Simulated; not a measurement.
# Sn2Er2Pt4, a composed functional: a self-consistent calculation at fixed positions

Program: an electronic-structure code (development build), plane waves with its own PAW datasets. The cell is strained, with displaced atoms. It was generated, and needn't be a real material.

## Input

Lengths are in Å, energies in eV and positions fractional. Keys for the starting density, mixing and convergence are left out.

```yaml
crystal:
  lattice:
    - [2.396204, 3.990054, 0.100441]
    - [-2.214441, 3.885113, -0.074514]
    - [0.347694, 0.029748, 8.868791]
  atoms:
    - { symbol: Sn, position: [0.971464, 0.955501, 0.998809] }
    - { symbol: Sn, position: [0.954662, 0.005319, 0.507193] }
    - { symbol: Er, position: [0.313675, 0.350903, 0.263482] }
    - { symbol: Er, position: [0.673864, 0.62039, 0.761873] }
    - { symbol: Pt, position: [0.424471, 0.269338, 0.569126] }
    - { symbol: Pt, position: [0.668202, 0.666322, 0.054282] }
    - { symbol: Pt, position: [0.357155, 0.323948, 0.88396] }
    - { symbol: Pt, position: [0.727773, 0.654404, 0.405423] }
kpoints:
  mp_grid: { grid: [5, 5, 2], shift: [0.0, 0.0, 0.5] }
magnetization:
  spin_polarized: false
scf:
  occupations: { method: fermi_dirac, width: 0.0696 }
  lower_state_search: "off"
hamiltonian:
  pseudopotentials: { kind: paw }
  xc: { exchange: rpbe, correlation: pbe }
basis:
  ecutwfc: 420
```

## Result

- Free energy: -86410.5069 eV per cell, -10801.3134 eV per atom (its zero depends on the PAW datasets)
- Energy extrapolated to zero smearing: -86410.1334 eV per cell
- Valence electrons: 144
- k-points at the start of the run: 25
- Spin: not polarised

Electrons near each atom are the smooth valence density's integral over a sphere (radii in Å: Sn 1.40, Er 1.40, Pt 1.40). The spheres may overlap, only waves up to 11 Å⁻¹ are summed, and the values aren't ionic charges.

| Atom | Electrons |
|---|---|
| Sn 1 | 12.52 |
| Sn 2 | 12.85 |
| Er 3 | 20.10 |
| Er 4 | 20.24 |
| Pt 5 | 17.38 |
| Pt 6 | 17.19 |
| Pt 7 | 17.12 |
| Pt 8 | 17.18 |

Long-wave Fourier components of the smooth valence density, as its integral over the cell times exp(-iG·r), in electrons:

| h k l | d, Å | Re | Im |
|---|---|---|---|
| 0 0 1 | 8.849 | -1.00 | 3.97 |
| 0 0 2 | 4.425 | 13.1 | 12.3 |
| 1 0 0 | 4.050 | -24.0 | 12.6 |
| 1 1 0 | 3.934 | -21.6 | 9.28 |
| 0 1 0 | 3.893 | -24.6 | -2.20 |
| 1 0 1 | 3.784 | -9.53 | -8.69 |
| 0 1 -1 | 3.649 | -1.58 | 9.54 |
| 1 1 1 | 3.600 | 9.60 | 0.41 |
| 1 1 -1 | 3.590 | -6.82 | -12.3 |
| 1 0 -1 | 3.589 | 9.75 | 6.89 |
| 0 1 1 | 3.483 | -5.13 | 9.25 |
| 1 0 2 | 3.097 | 17.8 | 11.9 |
| 0 1 -2 | 3.019 | 27.6 | 16.2 |
| 0 0 3 | 2.950 | -0.71 | 0.59 |

This state isn't known to be the ground state.
